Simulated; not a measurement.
# Na2N2O6, PBE: a self-consistent calculation at fixed positions

Program: an electronic-structure code (development build), plane waves with its own PAW datasets. The cell is strained, with displaced atoms. It was generated, and needn't be a real material.

## Input

Lengths are in Å, energies in eV and positions fractional. Keys for the starting density, mixing and convergence are left out.

```yaml
crystal:
  lattice:
    - [2.598756, 4.524027, -0.010898]
    - [-2.605276, 4.527791, -0.004616]
    - [-2.610167, 1.500441, 5.856354]
  atoms:
    - { symbol: Na, position: [0.996267, 0.002522, 0.003145] }
    - { symbol: Na, position: [0.502766, 0.997405, 0.495737] }
    - { symbol: "N", position: [0.24819, 0.499, 0.743453] }
    - { symbol: "N", position: [0.757611, 0.494533, 0.257319] }
    - { symbol: O, position: [0.495412, 0.260676, 0.747837] }
    - { symbol: O, position: [0.25407, 0.743355, 0.749686] }
    - { symbol: O, position: [0.009922, 0.494086, 0.742505] }
    - { symbol: O, position: [0.511678, 0.736743, 0.241917] }
    - { symbol: O, position: [0.758029, 0.26167, 0.252316] }
    - { symbol: O, position: [0.995209, 0.505376, 0.255563] }
kpoints:
  mp_grid: { grid: [4, 5, 3], shift: [0.0, 0.0, 0.0] }
magnetization:
  spin_polarized: false
scf:
  occupations: { method: cold, width: 0.0573 }
  lower_state_search: "off"
hamiltonian:
  pseudopotentials: { kind: paw }
  xc: pbe
basis:
  ecutwfc: 420
```

## Result

- Free energy: -7139.9669 eV per cell, -713.9967 eV per atom (its zero depends on the PAW datasets)
- Energy extrapolated to zero smearing: -7139.9669 eV per cell
- Valence electrons: 64
- k-points at the start of the run: 31
- Spin: not polarised

Electrons near each atom are the smooth valence density's integral over a sphere (radii in Å: Na 1.40, N 1.02, O 0.95). The spheres may overlap, only waves up to 11 Å⁻¹ are summed, and the values aren't ionic charges.

| Atom | Electrons |
|---|---|
| Na 1 | 8.23 |
| Na 2 | 8.23 |
| N 3 | 6.54 |
| N 4 | 6.85 |
| O 5 | 5.97 |
| O 6 | 5.86 |
| O 7 | 5.96 |
| O 8 | 6.03 |
| O 9 | 6.04 |
| O 10 | 5.95 |

Long-wave Fourier components of the smooth valence density, as its integral over the cell times exp(-iG·r), in electrons:

| h k l | d, Å | Re | Im |
|---|---|---|---|
| 0 0 1 | 5.856 | -0.71 | -0.37 |
| 1 1 0 | 4.386 | 0.11 | -0.35 |
| 0 1 1 | 4.373 | 0.97 | 0.09 |
| 1 0 0 | 4.363 | 0.35 | 0.34 |
| 1 1 1 | 4.018 | -3.01 | 0.00 |
| 1 0 -1 | 4.017 | -4.17 | 0.50 |
| 0 1 0 | 4.014 | -3.88 | -0.13 |
| 1 1 -1 | 3.157 | 29.7 | -0.44 |
| 0 1 2 | 3.148 | 30.2 | 0.36 |
| 1 0 1 | 3.140 | 28.9 | -0.43 |
| 0 0 2 | 2.928 | -18.8 | -0.43 |
| 1 0 -2 | 2.776 | 0.36 | 0.34 |
| 0 1 -1 | 2.772 | 0.35 | 0.23 |
| 1 1 2 | 2.771 | 0.07 | -0.03 |

This state isn't known to be the ground state.
